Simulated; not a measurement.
# In2Br6, r2SCAN: a self-consistent calculation at fixed positions

Program: an electronic-structure code (development build), plane waves with its own PAW datasets. The cell is a known structure type with other elements put in, then strained and with its atoms displaced. It was generated, and needn't be a real material.

## Input

Lengths are in Å, energies in eV and positions fractional. Keys for the starting density, mixing and convergence are left out.

```yaml
crystal:
  lattice:
    - [3.325476, 6.117729, 0.015176]
    - [3.455756, -6.193091, -0.001471]
    - [2.208688, -0.033589, -6.386595]
  atoms:
    - { symbol: In, position: [0.170169, 0.817722, 0.474828] }
    - { symbol: In, position: [0.839297, 0.161739, 0.484049] }
    - { symbol: Br, position: [0.563176, 0.924004, 0.262645] }
    - { symbol: Br, position: [0.074101, 0.378286, 0.774957] }
    - { symbol: Br, position: [0.445706, 0.109213, 0.738838] }
    - { symbol: Br, position: [0.942368, 0.575442, 0.288631] }
    - { symbol: Br, position: [0.778066, 0.780515, 0.701822] }
    - { symbol: Br, position: [0.177842, 0.18892, 0.274704] }
kpoints:
  mp_grid: { grid: [3, 3, 3], shift: [0.5, 0.0, 0.5] }
magnetization:
  spin_polarized: false
scf:
  occupations: { method: fermi_dirac }
  lower_state_search: "off"
hamiltonian:
  pseudopotentials: { kind: paw }
  xc: r2scan
basis:
  ecutwfc: 500
```

## Result

- Free energy: -27987.3674 eV per cell, -3498.4209 eV per atom (its zero depends on the PAW datasets)
- Energy extrapolated to zero smearing: -27987.3674 eV per cell
- Valence electrons: 68
- k-points at the start of the run: 14
- Spin: not polarised

Electrons near each atom are the smooth valence density's integral over a sphere (radii in Å: In 1.40, Br 1.40). The spheres may overlap, only waves up to 11 Å⁻¹ are summed, and the values aren't ionic charges.

| Atom | Electrons |
|---|---|
| In 1 | 11.39 |
| In 2 | 11.36 |
| Br 3 | 6.14 |
| Br 4 | 6.03 |
| Br 5 | 6.02 |
| Br 6 | 6.24 |
| Br 7 | 6.11 |
| Br 8 | 6.18 |

Long-wave Fourier components of the smooth valence density, as the integral over the cell of the density times exp(-iG·r), in electrons:

| h k l | d, Å | Re | Im |
|---|---|---|---|
| 0 0 1 | 6.391 | -25.9 | -2.65 |
| 1 -1 0 | 6.154 | -12.2 | 2.25 |
| 0 1 0 | 5.733 | 13.4 | -1.37 |
| 1 0 0 | 5.642 | 13.9 | -0.12 |
| 0 1 1 | 5.065 | -7.67 | -4.36 |
| 1 0 1 | 4.993 | -12.7 | -4.25 |
| 1 -1 -1 | 4.439 | 8.88 | -2.77 |
| 1 -1 1 | 4.427 | 8.32 | 3.64 |
| 0 1 -1 | 3.757 | -10.7 | -0.22 |
| 1 0 -1 | 3.735 | -7.24 | 1.28 |
| 1 -2 0 | 3.487 | -15.5 | 2.63 |
| 2 -1 0 | 3.426 | -13.1 | 2.84 |
| 1 1 1 | 3.332 | -17.5 | -3.49 |
| 1 -2 -1 | 3.321 | -4.64 | -4.04 |

This state isn't known to be the ground state.
